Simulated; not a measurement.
# Bi4Hg6Cl16S4, PBE: a self-consistent calculation at fixed positions

Program: an electronic-structure code (development build), plane waves with its own PAW datasets. The cell is a slab in vacuum. It was generated, and needn't be a real material.

## Input

Lengths are in Å, energies in eV and positions fractional. Keys for the starting density, mixing and convergence are left out.

```yaml
crystal:
  lattice:
    - [7.314375, 0.0, 0.0]
    - [-0.527859, -9.003877, 0.0]
    - [0.0, 0.0, 19.157871]
  atoms:
    - { symbol: Bi, position: [0.730338, 0.530117, 0.044876] }
    - { symbol: Bi, position: [0.287117, 0.231179, 0.332002] }
    - { symbol: Bi, position: [0.796689, 0.202016, 0.212662] }
    - { symbol: Bi, position: [0.337819, 0.90257, 0.497492] }
    - { symbol: Hg, position: [0.275397, 0.821898, 0.104654] }
    - { symbol: Hg, position: [0.768788, 0.545793, 0.408598] }
    - { symbol: Hg, position: [0.063422, 0.721189, 0.269398] }
    - { symbol: Hg, position: [0.532362, 0.404591, 0.551883] }
    - { symbol: Hg, position: [0.518447, 0.708193, 0.268407] }
    - { symbol: Hg, position: [0.095394, 0.438104, 0.548038] }
    - { symbol: Cl, position: [0.4333, 0.45456, 0.050283] }
    - { symbol: Cl, position: [0.93515, 0.13468, 0.33929] }
    - { symbol: Cl, position: [0.111255, 0.29244, 0.216783] }
    - { symbol: Cl, position: [0.671709, 0.970991, 0.480468] }
    - { symbol: Cl, position: [0.079176, 0.714284, 0.011093] }
    - { symbol: Cl, position: [0.587996, 0.373398, 0.315757] }
    - { symbol: Cl, position: [0.779777, 0.189547, 0.073652] }
    - { symbol: Cl, position: [0.346915, 0.919245, 0.366824] }
    - { symbol: Cl, position: [0.504908, 0.025187, 0.217318] }
    - { symbol: Cl, position: [0.995297, 0.704756, 0.515154] }
    - { symbol: Cl, position: [0.782705, 0.506015, 0.154664] }
    - { symbol: Cl, position: [0.264966, 0.219311, 0.457918] }
    - { symbol: Cl, position: [0.661355, 0.793339, 0.067734] }
    - { symbol: Cl, position: [0.117041, 0.468541, 0.358555] }
    - { symbol: Cl, position: [0.936066, 0.967098, 0.190039] }
    - { symbol: Cl, position: [0.399088, 0.636487, 0.465778] }
    - { symbol: S, position: [0.254062, 0.071951, 0.053765] }
    - { symbol: S, position: [0.760128, 0.753745, 0.337788] }
    - { symbol: S, position: [0.326799, 0.680507, 0.189796] }
    - { symbol: S, position: [0.794667, 0.322345, 0.476026] }
kpoints:
  mp_grid: { grid: [3, 2, 1], shift: [0.0, 0.0, 0.0] }
magnetization:
  spin_polarized: false
scf:
  occupations: { method: fermi_dirac, width: 0.067 }
  lower_state_search: "off"
hamiltonian:
  pseudopotentials: { kind: paw }
  xc: pbe
basis:
  ecutwfc: 420
```

## Result

- Free energy: -153354.8791 eV per cell, -5111.8293 eV per atom (its zero depends on the PAW datasets)
- Energy extrapolated to zero smearing: -153354.7589 eV per cell
- Valence electrons: 316
- k-points at the start of the run: 4
- Spin: not polarised

Electrons near each atom are the smooth valence density's integral over a sphere (radii in Å: Bi 1.40, Hg 1.40, Cl 1.28, S 1.32). The spheres may overlap, only waves up to 11 Å⁻¹ are summed, and the values aren't ionic charges.

| Atom | Electrons |
|---|---|
| Bi 1 | 13.11 |
| Bi 2 | 12.75 |
| Bi 3 | 12.79 |
| Bi 4 | 12.64 |
| Hg 5 | 18.83 |
| Hg 6 | 18.70 |
| Hg 7 | 18.46 |
| Hg 8 | 18.45 |
| Hg 9 | 19.01 |
| Hg 10 | 18.42 |
| Cl 11 | 6.33 |
| Cl 12 | 6.25 |
| Cl 13 | 6.35 |
| Cl 14 | 6.18 |
| Cl 15 | 6.18 |
| Cl 16 | 6.30 |
| Cl 17 | 6.16 |
| Cl 18 | 6.23 |
| Cl 19 | 6.23 |
| Cl 20 | 6.17 |
| Cl 21 | 6.46 |
| Cl 22 | 6.29 |
| Cl 23 | 6.21 |
| Cl 24 | 6.24 |
| Cl 25 | 6.26 |
| Cl 26 | 6.22 |
| S 27 | 4.89 |
| S 28 | 5.50 |
| S 29 | 6.02 |
| S 30 | 5.17 |

Long-wave Fourier components of the smooth valence density, as its integral over the cell times exp(-iG·r), in electrons:

| h k l | d, Å | Re | Im |
|---|---|---|---|
| 0 0 1 | 19.158 | -55.8 | -155 |
| 0 0 2 | 9.579 | 31.8 | -17.1 |
| 0 1 0 | 9.004 | -45.4 | 25.3 |
| 0 1 1 | 8.149 | 55.1 | 19.7 |
| 0 1 -1 | 8.149 | 5.36 | 24.4 |
| 1 0 0 | 7.302 | -10.7 | -6.35 |
| 1 0 1 | 6.823 | 7.97 | 11.7 |
| 1 0 -1 | 6.823 | 1.44 | 10.7 |
| 0 1 2 | 6.561 | -27.5 | -6.23 |
| 0 1 -2 | 6.561 | -33.7 | -4.52 |
| 0 0 3 | 6.386 | -18.6 | 2.89 |
| 1 -1 0 | 5.841 | -21.5 | -23.4 |
| 1 0 2 | 5.807 | -16.3 | -0.55 |
| 1 0 -2 | 5.807 | -7.24 | -7.07 |

This state isn't known to be the ground state.
